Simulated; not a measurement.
# BiSi, PBE: a self-consistent calculation at fixed positions

Program: an electronic-structure code (development build), plane waves with its own PAW datasets. The cell is a known structure type with other elements put in, at an estimated volume. It was generated, and needn't be a real material.

## Input

Lengths are in Å, energies in eV and positions fractional. Keys for the starting density, mixing and convergence are left out.

```yaml
crystal:
  lattice:
    - [3.571996, 0.0, 0.0]
    - [0.0, 3.571996, 0.0]
    - [0.0, 0.0, 3.571996]
  atoms:
    - { symbol: Bi, position: [0.0, 0.0, 0.0] }
    - { symbol: Si, position: [0.5, 0.5, 0.5] }
kpoints:
  mp_grid: { grid: [5, 5, 5], shift: [0.5, 0.5, 0.5] }
magnetization:
  spin_polarized: false
scf:
  occupations: { method: fermi_dirac }
  lower_state_search: "off"
hamiltonian:
  pseudopotentials: { kind: paw }
  xc: pbe
basis:
  ecutwfc: 420
```

## Result

- Free energy: -13031.3040 eV per cell, -6515.6520 eV per atom (its zero depends on the PAW datasets)
- Energy extrapolated to zero smearing: -13031.2865 eV per cell
- Valence electrons: 19
- k-points at the start of the run: 10
- Spin: not polarised

Electrons near each atom are the smooth valence density's integral over a sphere (radii in Å: Bi 1.40, Si 1.40). The spheres may overlap, only waves up to 11 Å⁻¹ are summed, and the values aren't ionic charges.

| Atom | Electrons |
|---|---|
| Bi 1 | 12.79 |
| Si 2 | 2.98 |

Long-wave Fourier components of the smooth valence density, as its integral over the cell times exp(-iG·r), in electrons:

| h k l | d, Å | Re | Im |
|---|---|---|---|
| 0 0 1 | 3.572 | 7.71 | 0.00 |
| 0 1 0 | 3.572 | 7.71 | 0.00 |
| 1 0 0 | 3.572 | 7.71 | 0.00 |
| 0 1 1 | 2.526 | 6.88 | 0.00 |
| 0 1 -1 | 2.526 | 6.88 | 0.00 |
| 1 0 1 | 2.526 | 6.88 | 0.00 |
| 1 0 -1 | 2.526 | 6.88 | 0.00 |
| 1 1 0 | 2.526 | 6.88 | 0.00 |
| 1 -1 0 | 2.526 | 6.88 | 0.00 |
| 1 1 1 | 2.062 | 4.59 | 0.00 |
| 1 1 -1 | 2.062 | 4.59 | 0.00 |
| 1 -1 1 | 2.062 | 4.59 | 0.00 |
| 1 -1 -1 | 2.062 | 4.59 | 0.00 |
| 0 0 2 | 1.786 | 3.34 | 0.00 |

This state isn't known to be the ground state.
